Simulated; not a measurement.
# SiRb2As5Sb, r2SCAN: a self-consistent calculation at fixed positions

Program: an electronic-structure code (development build), plane waves with its own PAW datasets. The cell is a crystal's, with a point defect. It was generated, and needn't be a real material.

## Input

Lengths are in Å, energies in eV and positions fractional. Keys for the starting density, mixing and convergence are left out.

```yaml
crystal:
  lattice:
    - [-0.040859, 4.829526, 5.175524]
    - [4.916857, -0.131556, 5.266221]
    - [4.834375, 4.837741, -0.049074]
  atoms:
    - { symbol: Si, position: [0.995281, 0.005793, 0.001687] }
    - { symbol: Rb, position: [0.257551, 0.254809, 0.23909] }
    - { symbol: Rb, position: [0.751626, 0.746124, 0.755619] }
    - { symbol: As, position: [0.784303, 0.21616, 0.201966] }
    - { symbol: As, position: [0.209086, 0.791447, 0.207477] }
    - { symbol: As, position: [0.210984, 0.789547, 0.790719] }
    - { symbol: As, position: [0.792613, 0.218371, 0.782688] }
    - { symbol: Sb, position: [0.220219, 0.208049, 0.783665] }
    - { symbol: As, position: [0.786057, 0.791853, 0.208579] }
kpoints:
  mp_grid: { grid: [3, 3, 3], shift: [0.5, 0.0, 0.5] }
magnetization:
  spin_polarized: false
scf:
  occupations: { method: fermi_dirac, width: 0.0127 }
  lower_state_search: "off"
hamiltonian:
  pseudopotentials: { kind: paw }
  xc: r2scan
basis:
  ecutwfc: 500
```

## Result

- Free energy: -38008.8961 eV per cell, -4223.2107 eV per atom (its zero depends on the PAW datasets)
- Energy extrapolated to zero smearing: -38008.8936 eV per cell
- Valence electrons: 112
- k-points at the start of the run: 14
- Spin: not polarised

Electrons near each atom are the smooth valence density's integral over a sphere (radii in Å: Si 1.40, Rb 1.40, As 1.40, Sb 1.40). The spheres may overlap, only waves up to 11 Å⁻¹ are summed, and the values aren't ionic charges.

| Atom | Electrons |
|---|---|
| Si 1 | 5.75 |
| Rb 2 | 7.50 |
| Rb 3 | 7.50 |
| As 4 | 14.19 |
| As 5 | 14.13 |
| As 6 | 14.09 |
| As 7 | 14.12 |
| Sb 8 | 13.24 |
| As 9 | 14.00 |

Long-wave Fourier components of the smooth valence density, as its integral over the cell times exp(-iG·r), in electrons:

| h k l | d, Å | Re | Im |
|---|---|---|---|
| 0 1 0 | 5.898 | 21.3 | 0.17 |
| 0 0 1 | 5.765 | 23.1 | -0.12 |
| 1 0 0 | 5.763 | 20.8 | 0.66 |
| 1 1 1 | 5.693 | 23.0 | 0.68 |
| 1 1 0 | 5.244 | 18.5 | 0.10 |
| 1 0 1 | 4.897 | 17.4 | 0.73 |
| 0 1 1 | 4.895 | 17.5 | 0.18 |
| 0 1 -1 | 3.629 | -4.42 | 1.00 |
| 1 2 1 | 3.592 | -4.08 | -0.75 |
| 1 0 -1 | 3.564 | -4.59 | 0.25 |
| 2 1 1 | 3.531 | -4.43 | 1.29 |
| 1 -1 0 | 3.506 | -6.62 | -1.64 |
| 1 1 2 | 3.419 | -5.60 | -0.73 |
| 1 2 0 | 3.160 | -2.44 | -1.06 |

This state isn't known to be the ground state.
